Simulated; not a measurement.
# PtK2Sn6, r2SCAN: a self-consistent calculation at fixed positions

Program: an electronic-structure code (development build), plane waves with its own PAW datasets. The cell is a known structure type with other elements put in, then strained and with its atoms displaced. It was generated, and needn't be a real material.

## Input

Lengths are in Å, energies in eV and positions fractional. Keys for the starting density, mixing and convergence are left out.

```yaml
crystal:
  lattice:
    - [0.101583, 4.956335, 4.890654]
    - [4.855659, 0.050303, 4.941934]
    - [4.865979, 5.017935, 0.039983]
  atoms:
    - { symbol: Pt, position: [0.012197, 0.971583, 0.006467] }
    - { symbol: K, position: [0.238739, 0.257395, 0.263908] }
    - { symbol: K, position: [0.751152, 0.753377, 0.792506] }
    - { symbol: Sn, position: [0.767315, 0.234435, 0.242512] }
    - { symbol: Sn, position: [0.224879, 0.767651, 0.252383] }
    - { symbol: Sn, position: [0.222089, 0.772355, 0.769314] }
    - { symbol: Sn, position: [0.749623, 0.253681, 0.766618] }
    - { symbol: Sn, position: [0.210331, 0.270446, 0.774212] }
    - { symbol: Sn, position: [0.770793, 0.768904, 0.235888] }
kpoints:
  mp_grid: { grid: [3, 3, 3], shift: [0.5, 0.0, 0.0] }
magnetization:
  spin_polarized: false
scf:
  occupations: { method: fermi_dirac, width: 0.098 }
  lower_state_search: "off"
hamiltonian:
  pseudopotentials: { kind: paw }
  xc: r2scan
basis:
  ecutwfc: 500
```

## Result

- Free energy: -51845.9957 eV per cell, -5760.6662 eV per atom (its zero depends on the PAW datasets)
- Energy extrapolated to zero smearing: -51845.8992 eV per cell
- Valence electrons: 120
- k-points at the start of the run: 14
- Spin: not polarised

Electrons near each atom are the smooth valence density's integral over a sphere (radii in Å: Pt 1.40, K 1.40, Sn 1.40). The spheres may overlap, only waves up to 11 Å⁻¹ are summed, and the values aren't ionic charges.

| Atom | Electrons |
|---|---|
| Pt 1 | 18.53 |
| K 2 | 7.93 |
| K 3 | 7.95 |
| Sn 4 | 12.37 |
| Sn 5 | 12.46 |
| Sn 6 | 12.78 |
| Sn 7 | 12.29 |
| Sn 8 | 12.31 |
| Sn 9 | 12.66 |

Long-wave Fourier components of the smooth valence density, as its integral over the cell times exp(-iG·r), in electrons:

| h k l | d, Å | Re | Im |
|---|---|---|---|
| 1 1 1 | 5.719 | 18.4 | 0.97 |
| 0 0 1 | 5.655 | 22.4 | -1.09 |
| 0 1 0 | 5.641 | 18.5 | 2.59 |
| 1 0 0 | 5.561 | 25.2 | -0.60 |
| 1 0 1 | 4.961 | 23.4 | 0.37 |
| 1 1 0 | 4.896 | 23.4 | 3.45 |
| 0 1 1 | 4.809 | 23.1 | -0.04 |
| 1 1 2 | 3.493 | 4.76 | -2.87 |
| 0 1 -1 | 3.489 | 5.17 | 6.39 |
| 2 1 1 | 3.480 | 5.86 | -1.64 |
| 1 2 1 | 3.463 | 5.34 | 3.31 |
| 1 -1 0 | 3.414 | 5.13 | -2.72 |
| 1 0 -1 | 3.399 | 6.21 | 1.56 |
| 2 1 2 | 3.002 | 12.3 | -1.45 |

This state isn't known to be the ground state.
